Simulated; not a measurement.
# H6Se2Mo6N2, r2SCAN: a self-consistent calculation at fixed positions

Program: an electronic-structure code (development build), plane waves with its own PAW datasets. The cell is a known structure type with other elements put in, then strained and with its atoms displaced. It was generated, and needn't be a real material.

## Input

Lengths are in Å, energies in eV and positions fractional. Keys for the starting density, mixing and convergence are left out.

```yaml
crystal:
  lattice:
    - [3.973907, 2.284637, 3.545976]
    - [-3.962715, 2.273555, 3.540626]
    - [-0.004001, -4.579741, 3.557187]
  atoms:
    - { symbol: H, position: [0.18513, 0.13752, 0.841838] }
    - { symbol: H, position: [0.846549, 0.186146, 0.128579] }
    - { symbol: H, position: [0.129616, 0.853169, 0.183998] }
    - { symbol: H, position: [0.343703, 0.633134, 0.685538] }
    - { symbol: H, position: [0.636554, 0.68492, 0.344546] }
    - { symbol: H, position: [0.691307, 0.349713, 0.636388] }
    - { symbol: Se, position: [0.00133, 0.007847, 0.998934] }
    - { symbol: Se, position: [0.493614, 0.497738, 0.501828] }
    - { symbol: Mo, position: [0.987246, 0.835927, 0.518742] }
    - { symbol: Mo, position: [0.523186, 0.991904, 0.834606] }
    - { symbol: Mo, position: [0.843263, 0.520552, 0.985594] }
    - { symbol: Mo, position: [0.01274, 0.330615, 0.487726] }
    - { symbol: Mo, position: [0.337458, 0.4871, 0.014499] }
    - { symbol: Mo, position: [0.482367, 0.015526, 0.336063] }
    - { symbol: "N", position: [0.857063, 0.847802, 0.848011] }
    - { symbol: "N", position: [0.346256, 0.340125, 0.358237] }
kpoints:
  mp_grid: { grid: [3, 3, 3], shift: [0.5, 0.5, 0.5] }
magnetization:
  spin_polarized: false
scf:
  occupations: { method: fermi_dirac }
  lower_state_search: "off"
hamiltonian:
  pseudopotentials: { kind: paw }
  xc: r2scan
total_charge: 1
basis:
  ecutwfc: 500
```

## Result

- Free energy: -41618.5434 eV per cell, -2601.1590 eV per atom (its zero depends on the PAW datasets)
- Energy extrapolated to zero smearing: -41618.3509 eV per cell
- Valence electrons: 131
- k-points at the start of the run: 14
- Spin: not polarised

Electrons near each atom are the smooth valence density's integral over a sphere (radii in Å: H 0.66, Se 1.40, Mo 1.40, N 1.02). The spheres may overlap, only waves up to 11 Å⁻¹ are summed, and the values aren't ionic charges.

| Atom | Electrons |
|---|---|
| H 1 | 0.68 |
| H 2 | 0.70 |
| H 3 | 0.69 |
| H 4 | 0.69 |
| H 5 | 0.66 |
| H 6 | 0.67 |
| Se 7 | 16.32 |
| Se 8 | 16.31 |
| Mo 9 | 12.43 |
| Mo 10 | 12.38 |
| Mo 11 | 12.43 |
| Mo 12 | 12.42 |
| Mo 13 | 12.34 |
| Mo 14 | 12.43 |
| N 15 | 5.47 |
| N 16 | 5.49 |

Long-wave Fourier components of the smooth valence density, as its integral over the cell times exp(-iG·r), in electrons:

| h k l | d, Å | Re | Im |
|---|---|---|---|
| 0 0 1 | 5.776 | -0.28 | 1.00 |
| 1 0 0 | 5.775 | 0.80 | -0.65 |
| 0 1 0 | 5.758 | 0.55 | -1.22 |
| 1 0 1 | 4.212 | 1.99 | 9.09 |
| 0 1 1 | 4.211 | 1.67 | 8.03 |
| 1 1 0 | 4.196 | 1.72 | 8.78 |
| 1 -1 0 | 3.968 | 17.0 | 0.41 |
| 1 0 -1 | 3.967 | 17.7 | 0.27 |
| 0 1 -1 | 3.957 | 16.3 | 0.47 |
| 1 1 1 | 3.548 | -1.67 | 0.26 |
| 1 -1 -1 | 3.273 | -0.10 | 0.01 |
| 1 -1 1 | 3.268 | -0.49 | 0.57 |
| 1 1 -1 | 3.260 | 0.80 | -0.64 |
| 0 0 2 | 2.888 | 39.8 | 17.4 |

This state isn't known to be the ground state.
